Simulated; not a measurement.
# Cu6Ge4, PBE with spin-orbit coupling: a self-consistent calculation at fixed positions

Program: an electronic-structure code (development build), plane waves with its own PAW datasets. The cell is a known structure type with other elements put in, at an estimated volume. It was generated, and needn't be a real material.

## Input

Lengths are in Å, energies in eV and positions fractional. Keys for the starting density, mixing and convergence are left out.

```yaml
crystal:
  lattice:
    - [5.603925, 0.0, 0.0]
    - [0.0, 5.603925, 0.0]
    - [0.0, 0.0, 5.603925]
  atoms:
    - { symbol: Cu, position: [0.0, 0.5, 0.5] }
    - { symbol: Cu, position: [0.0, 0.5, 0.0] }
    - { symbol: Cu, position: [0.5, 0.0, 0.5] }
    - { symbol: Cu, position: [0.0, 0.0, 0.5] }
    - { symbol: Cu, position: [0.5, 0.0, 0.0] }
    - { symbol: Cu, position: [0.5, 0.5, 0.0] }
    - { symbol: Ge, position: [0.25, 0.25, 0.25] }
    - { symbol: Ge, position: [0.25, 0.75, 0.75] }
    - { symbol: Ge, position: [0.75, 0.75, 0.25] }
    - { symbol: Ge, position: [0.75, 0.25, 0.75] }
kpoints:
  mp_grid: { grid: [3, 3, 3], shift: [0.5, 0.5, 0.5] }
magnetization:
  noncollinear: true
  spin_orbit: true
scf:
  occupations: { method: fermi_dirac, width: 0.0787 }
hamiltonian:
  pseudopotentials: { kind: paw_fr }
  xc: pbe
basis:
  ecutwfc: 420
```

## Result

- Free energy: -56930.5511 eV per cell, -5693.0551 eV per atom (its zero depends on the PAW datasets)
- Energy extrapolated to zero smearing: -56930.4826 eV per cell
- Valence electrons: 170
- k-points at the start of the run: 4
- Spin: spinor wavefunctions, with every site's spin moment under 0.01 μB

Electrons near each atom are the smooth valence density's integral over a sphere (radii in Å: Cu 1.40, Ge 1.40). The spheres may overlap, only waves up to 11 Å⁻¹ are summed, and the values aren't ionic charges.

| Atom | Electrons |
|---|---|
| Cu 1 | 18.65 |
| Cu 2 | 18.65 |
| Cu 3 | 18.65 |
| Cu 4 | 18.65 |
| Cu 5 | 18.65 |
| Cu 6 | 18.65 |
| Ge 7 | 13.05 |
| Ge 8 | 13.05 |
| Ge 9 | 13.05 |
| Ge 10 | 13.05 |

Long-wave Fourier components of the smooth valence density, as its integral over the cell times exp(-iG·r), in electrons:

| h k l | d, Å | Re | Im |
|---|---|---|---|
| 0 1 1 | 3.963 | -32.2 | 0.00 |
| 0 1 -1 | 3.963 | -32.2 | 0.00 |
| 1 0 1 | 3.963 | -32.2 | 0.00 |
| 1 0 -1 | 3.963 | -32.2 | 0.00 |
| 1 1 0 | 3.963 | -32.2 | 0.00 |
| 1 -1 0 | 3.963 | -32.2 | 0.00 |
| 1 1 1 | 3.235 | 0.00 | 40.0 |
| 1 1 -1 | 3.235 | 0.00 | -40.0 |
| 1 -1 1 | 3.235 | 0.00 | -40.0 |
| 1 -1 -1 | 3.235 | 0.00 | 40.0 |
| 0 0 2 | 2.802 | 47.3 | 0.00 |
| 0 2 0 | 2.802 | 47.3 | 0.00 |
| 2 0 0 | 2.802 | 47.3 | 0.00 |
| 1 1 2 | 2.288 | -24.9 | 0.00 |

This state isn't known to be the ground state.
